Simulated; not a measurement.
# N4Be4Ca2, PBE: a self-consistent calculation at fixed positions

Program: an electronic-structure code (development build), plane waves with its own PAW datasets. The cell is disordered. It was generated, and needn't be a real material.

## Input

Lengths are in Å, energies in eV and positions fractional. Keys for the starting density, mixing and convergence are left out.

```yaml
crystal:
  lattice:
    - [4.601985, -0.089923, -0.453198]
    - [-0.543392, 4.661106, -0.619163]
    - [-0.445154, 0.130295, 5.12916]
  atoms:
    - { symbol: "N", position: [0.645441, 0.596081, 0.36049] }
    - { symbol: "N", position: [0.707756, 0.480879, 0.673845] }
    - { symbol: "N", position: [0.0509, 0.471121, 0.058099] }
    - { symbol: "N", position: [0.845182, 0.299949, 0.401555] }
    - { symbol: Be, position: [0.92092, 0.172675, 0.772311] }
    - { symbol: Be, position: [0.181496, 0.114044, 0.490103] }
    - { symbol: Be, position: [0.945955, 0.968913, 0.111792] }
    - { symbol: Be, position: [0.321251, 0.789926, 0.240139] }
    - { symbol: Ca, position: [0.220632, 0.641214, 0.677768] }
    - { symbol: Ca, position: [0.480451, 0.210701, 0.006265] }
kpoints:
  mp_grid: { grid: [4, 4, 4], shift: [0.5, 0.5, 0.5] }
magnetization:
  spin_polarized: false
scf:
  occupations: { method: fermi_dirac, width: 0.0724 }
  lower_state_search: "off"
hamiltonian:
  pseudopotentials: { kind: paw }
  xc: pbe
basis:
  ecutwfc: 420
```

## Result

- Free energy: -5531.2878 eV per cell, -553.1288 eV per atom (its zero depends on the PAW datasets)
- Energy extrapolated to zero smearing: -5531.2559 eV per cell
- Valence electrons: 48
- k-points at the start of the run: 32
- Spin: not polarised

Electrons near each atom are the smooth valence density's integral over a sphere (radii in Å: N 1.02, Be 1.31, Ca 1.40). The spheres may overlap, only waves up to 11 Å⁻¹ are summed, and the values aren't ionic charges.

| Atom | Electrons |
|---|---|
| N 1 | 4.64 |
| N 2 | 4.67 |
| N 3 | 4.66 |
| N 4 | 4.69 |
| Be 5 | 2.48 |
| Be 6 | 2.22 |
| Be 7 | 1.90 |
| Be 8 | 2.33 |
| Ca 9 | 8.86 |
| Ca 10 | 8.88 |

Long-wave Fourier components of the smooth valence density, as the integral over the cell of the density times exp(-iG·r), in electrons:

| h k l | d, Å | Re | Im |
|---|---|---|---|
| 0 0 1 | 5.025 | 0.26 | 2.30 |
| 0 1 0 | 4.665 | -13.1 | -4.81 |
| 1 0 0 | 4.501 | -1.02 | -0.05 |
| 1 0 -1 | 3.741 | -8.27 | -4.59 |
| 0 1 -1 | 3.645 | 7.90 | -3.89 |
| 1 -1 0 | 3.495 | -8.31 | -4.55 |
| 0 1 1 | 3.230 | 0.72 | -9.22 |
| 1 0 1 | 3.065 | 1.97 | -3.69 |
| 1 1 0 | 3.032 | 2.94 | 0.21 |
| 1 -1 -1 | 2.958 | -1.18 | -0.36 |
| 1 1 -1 | 2.880 | -3.59 | 5.83 |
| 1 -1 1 | 2.788 | -0.83 | -6.40 |
| 0 0 2 | 2.513 | 2.23 | -3.05 |
| 1 0 -2 | 2.406 | 4.45 | 2.01 |

This state isn't known to be the ground state.
